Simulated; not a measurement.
# Eu2As2O8, a composed functional: a self-consistent calculation at fixed positions

Program: an electronic-structure code (development build), plane waves with its own PAW datasets. The cell is disordered. It was generated, and needn't be a real material.

## Input

Lengths are in Å, energies in eV and positions fractional. Keys for the starting density, mixing and convergence are left out.

```yaml
crystal:
  lattice:
    - [5.427603, -0.645962, 0.529125]
    - [-0.674281, 6.189179, -0.456547]
    - [0.014385, -0.582012, 5.487751]
  atoms:
    - { symbol: Eu, position: [0.476924, 0.38473, 0.266006] }
    - { symbol: Eu, position: [0.923859, 0.082913, 0.604616] }
    - { symbol: As, position: [0.364376, 0.815433, 0.609133] }
    - { symbol: As, position: [0.736869, 0.531758, 0.765862] }
    - { symbol: O, position: [0.659278, 0.998283, 0.183355] }
    - { symbol: O, position: [0.117474, 0.424492, 0.972022] }
    - { symbol: O, position: [0.813349, 0.75591, 0.126576] }
    - { symbol: O, position: [0.980203, 0.421396, 0.323733] }
    - { symbol: O, position: [0.074701, 0.724947, 0.301158] }
    - { symbol: O, position: [0.988169, 0.153102, 0.108068] }
    - { symbol: O, position: [0.100693, 0.710521, 0.926064] }
    - { symbol: O, position: [0.315476, 0.924359, 0.134629] }
kpoints:
  mp_grid: { grid: [4, 3, 4], shift: [0.0, 0.0, 0.0] }
magnetization:
  spin_polarized: false
scf:
  occupations: { method: fermi_dirac, width: 0.0108 }
  lower_state_search: "off"
hamiltonian:
  pseudopotentials: { kind: paw }
  xc: { exchange: slater, correlation: lda }
total_charge: 2
basis:
  ecutwfc: 420
```

## Result

- Free energy: -31099.8988 eV per cell, -2591.6582 eV per atom (its zero depends on the PAW datasets)
- Energy extrapolated to zero smearing: -31099.8618 eV per cell
- Valence electrons: 110
- k-points at the start of the run: 26
- Spin: not polarised

Electrons near each atom are the smooth valence density's integral over a sphere (radii in Å: Eu 1.40, As 1.40, O 0.95). The spheres may overlap, only waves up to 11 Å⁻¹ are summed, and the values aren't ionic charges.

| Atom | Electrons |
|---|---|
| Eu 1 | 14.44 |
| Eu 2 | 14.44 |
| As 3 | 13.50 |
| As 4 | 13.57 |
| O 5 | 5.23 |
| O 6 | 5.24 |
| O 7 | 5.28 |
| O 8 | 5.27 |
| O 9 | 5.26 |
| O 10 | 5.26 |
| O 11 | 5.29 |
| O 12 | 5.22 |

Long-wave Fourier components of the smooth valence density, as its integral over the cell times exp(-iG·r), in electrons:

| h k l | d, Å | Re | Im |
|---|---|---|---|
| 0 1 0 | 5.999 | -4.23 | 7.54 |
| 0 0 1 | 5.416 | -0.95 | -7.17 |
| 1 0 0 | 5.329 | 10.0 | 3.78 |
| 1 -1 0 | 4.494 | -3.83 | -1.20 |
| 0 1 -1 | 4.377 | 1.88 | 0.33 |
| 1 0 1 | 3.946 | -1.65 | 5.75 |
| 1 -1 1 | 3.811 | 0.24 | -11.1 |
| 0 1 1 | 3.739 | -16.8 | 0.59 |
| 1 0 -1 | 3.667 | 11.3 | -4.64 |
| 1 1 0 | 3.616 | 12.7 | -8.24 |
| 1 -1 -1 | 3.189 | 3.98 | -2.23 |
| 1 1 -1 | 3.072 | -37.0 | 1.20 |
| 0 2 0 | 2.999 | 6.67 | 8.22 |
| 1 1 1 | 2.946 | 7.35 | 13.2 |

This state isn't known to be the ground state.
